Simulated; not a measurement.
# CeN6C3H3, PBE: a self-consistent calculation at fixed positions

Program: an electronic-structure code (development build), plane waves with its own PAW datasets. The cell is a known structure type with other elements put in, then strained and with its atoms displaced. It was generated, and needn't be a real material.

## Input

Lengths are in Å, energies in eV and positions fractional. Keys for the starting density, mixing and convergence are left out.

```yaml
crystal:
  lattice:
    - [5.444069, 3.313562, 1.392521]
    - [-5.304272, 3.072722, 1.389603]
    - [-0.138674, -6.361468, 1.335247]
  atoms:
    - { symbol: Ce, position: [0.153118, 0.152471, 0.14961] }
    - { symbol: "N", position: [0.730394, 0.484552, 0.737075] }
    - { symbol: "N", position: [0.745186, 0.743547, 0.490328] }
    - { symbol: "N", position: [0.493979, 0.734453, 0.742697] }
    - { symbol: "N", position: [0.033827, 0.441482, 0.038582] }
    - { symbol: "N", position: [0.05112, 0.052416, 0.45027] }
    - { symbol: "N", position: [0.443491, 0.041803, 0.042823] }
    - { symbol: C, position: [0.777733, 0.314973, 0.776932] }
    - { symbol: C, position: [0.760867, 0.768391, 0.315808] }
    - { symbol: C, position: [0.316338, 0.771367, 0.767178] }
    - { symbol: H, position: [0.546369, 0.030985, 0.543479] }
    - { symbol: H, position: [0.552304, 0.558039, 0.041691] }
    - { symbol: H, position: [0.038807, 0.545978, 0.546806] }
kpoints:
  mp_grid: { grid: [5, 5, 5], shift: [0.5, 0.5, 0.5] }
magnetization:
  spin_polarized: false
scf:
  occupations: { method: fermi_dirac, width: 0.1194 }
  lower_state_search: "off"
hamiltonian:
  pseudopotentials: { kind: paw }
  xc: pbe
basis:
  ecutwfc: 420
```

## Result

- Free energy: -9673.4862 eV per cell, -744.1143 eV per atom (its zero depends on the PAW datasets)
- Energy extrapolated to zero smearing: -9673.2681 eV per cell
- Valence electrons: 57
- k-points at the start of the run: 63
- Spin: not polarised

Electrons near each atom are the smooth valence density's integral over a sphere (radii in Å: Ce 1.40, N 1.02, C 1.06, H 0.66). The spheres may overlap, only waves up to 11 Å⁻¹ are summed, and the values aren't ionic charges.

| Atom | Electrons |
|---|---|
| Ce 1 | 9.21 |
| N 2 | 5.04 |
| N 3 | 5.16 |
| N 4 | 4.98 |
| N 5 | 5.23 |
| N 6 | 4.81 |
| N 7 | 4.97 |
| C 8 | 5.49 |
| C 9 | 5.16 |
| C 10 | 5.08 |
| H 11 | 0.86 |
| H 12 | 0.92 |
| H 13 | 0.89 |

Long-wave Fourier components of the smooth valence density, as its integral over the cell times exp(-iG·r), in electrons:

| h k l | d, Å | Re | Im |
|---|---|---|---|
| 1 0 -1 | 5.585 | 6.56 | 0.04 |
| 0 1 -1 | 5.372 | 6.21 | -0.02 |
| 1 -1 0 | 5.370 | 6.60 | 0.19 |
| 1 0 0 | 3.789 | 1.74 | 2.28 |
| 0 1 0 | 3.765 | 1.78 | 1.85 |
| 0 0 1 | 3.764 | 2.00 | 2.44 |
| 1 1 -2 | 3.182 | -6.81 | 1.89 |
| 2 -1 -1 | 3.181 | -6.27 | -2.13 |
| 1 1 -1 | 3.136 | -8.60 | -11.5 |
| 1 -1 -1 | 3.108 | -8.95 | 10.3 |
| 1 -2 1 | 3.063 | -5.56 | 1.42 |
| 1 -1 1 | 3.058 | -9.01 | -10.2 |
| 2 0 -2 | 2.792 | 12.9 | 0.61 |
| 2 0 -1 | 2.743 | 9.48 | 3.02 |

This state isn't known to be the ground state.
